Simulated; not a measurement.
# Fe2K2Se4, PBE: a self-consistent calculation at fixed positions

Program: an electronic-structure code (development build), plane waves with its own PAW datasets. The cell is a known structure type with other elements put in, at an estimated volume. It was generated, and needn't be a real material.

## Input

Lengths are in Å, energies in eV and positions fractional. Keys for the starting density, mixing and convergence are left out.

```yaml
crystal:
  lattice:
    - [3.70876209, 5.93286761, 0.0]
    - [3.70876209, -5.93286761, 0.0]
    - [2.22931049, 0.0, -5.20136885]
  atoms:
    - { symbol: Fe, position: [0.002, 0.998, 0.75] }
    - { symbol: Fe, position: [0.998, 0.002, 0.25] }
    - { symbol: K, position: [0.359, 0.641, 0.75] }
    - { symbol: K, position: [0.641, 0.359, 0.25] }
    - { symbol: Se, position: [0.295, 0.077, 0.877] }
    - { symbol: Se, position: [0.923, 0.705, 0.623] }
    - { symbol: Se, position: [0.705, 0.923, 0.123] }
    - { symbol: Se, position: [0.077, 0.295, 0.377] }
kpoints:
  mp_grid: { grid: [3, 3, 4], shift: [0.0, 0.0, 0.0] }
magnetization:
  spin_polarized: false
scf:
  occupations: { method: fermi_dirac }
  lower_state_search: "off"
hamiltonian:
  pseudopotentials: { kind: paw }
  xc: pbe
basis:
  ecutwfc: 420
```

## Result

- Free energy: -33917.2643 eV per cell, -4239.6580 eV per atom (its zero depends on the PAW datasets)
- Energy extrapolated to zero smearing: -33917.1131 eV per cell
- Valence electrons: 114
- k-points at the start of the run: 14
- Spin: not polarised

Electrons near each atom are the smooth valence density's integral over a sphere (radii in Å: Fe 1.40, K 1.40, Se 1.40). The spheres may overlap, only waves up to 11 Å⁻¹ are summed, and the values aren't ionic charges.

| Atom | Electrons |
|---|---|
| Fe 1 | 16.03 |
| Fe 2 | 16.03 |
| K 3 | 7.80 |
| K 4 | 7.80 |
| Se 5 | 15.12 |
| Se 6 | 15.12 |
| Se 7 | 15.12 |
| Se 8 | 15.12 |

Long-wave Fourier components of the smooth valence density, as its integral over the cell times exp(-iG·r), in electrons:

| h k l | d, Å | Re | Im |
|---|---|---|---|
| 1 -1 0 | 5.933 | 37.5 | 0.00 |
| 1 0 0 | 5.911 | 37.0 | 0.00 |
| 0 1 0 | 5.911 | 37.0 | 0.00 |
| 0 1 1 | 4.802 | 2.41 | 0.00 |
| 1 0 1 | 4.802 | -2.41 | 0.00 |
| 1 -1 -1 | 3.911 | -23.1 | 0.00 |
| 1 -1 1 | 3.911 | 23.1 | 0.00 |
| 1 -2 0 | 3.421 | 25.6 | 0.00 |
| 2 -1 0 | 3.421 | 25.6 | 0.00 |
| 1 1 0 | 3.409 | 2.97 | 0.00 |
| 1 0 -1 | 3.375 | -36.5 | 0.00 |
| 0 1 -1 | 3.375 | 36.5 | 0.00 |
| 1 -2 -1 | 3.159 | 9.46 | 0.00 |
| 2 -1 1 | 3.159 | -9.46 | 0.00 |

This state isn't known to be the ground state.
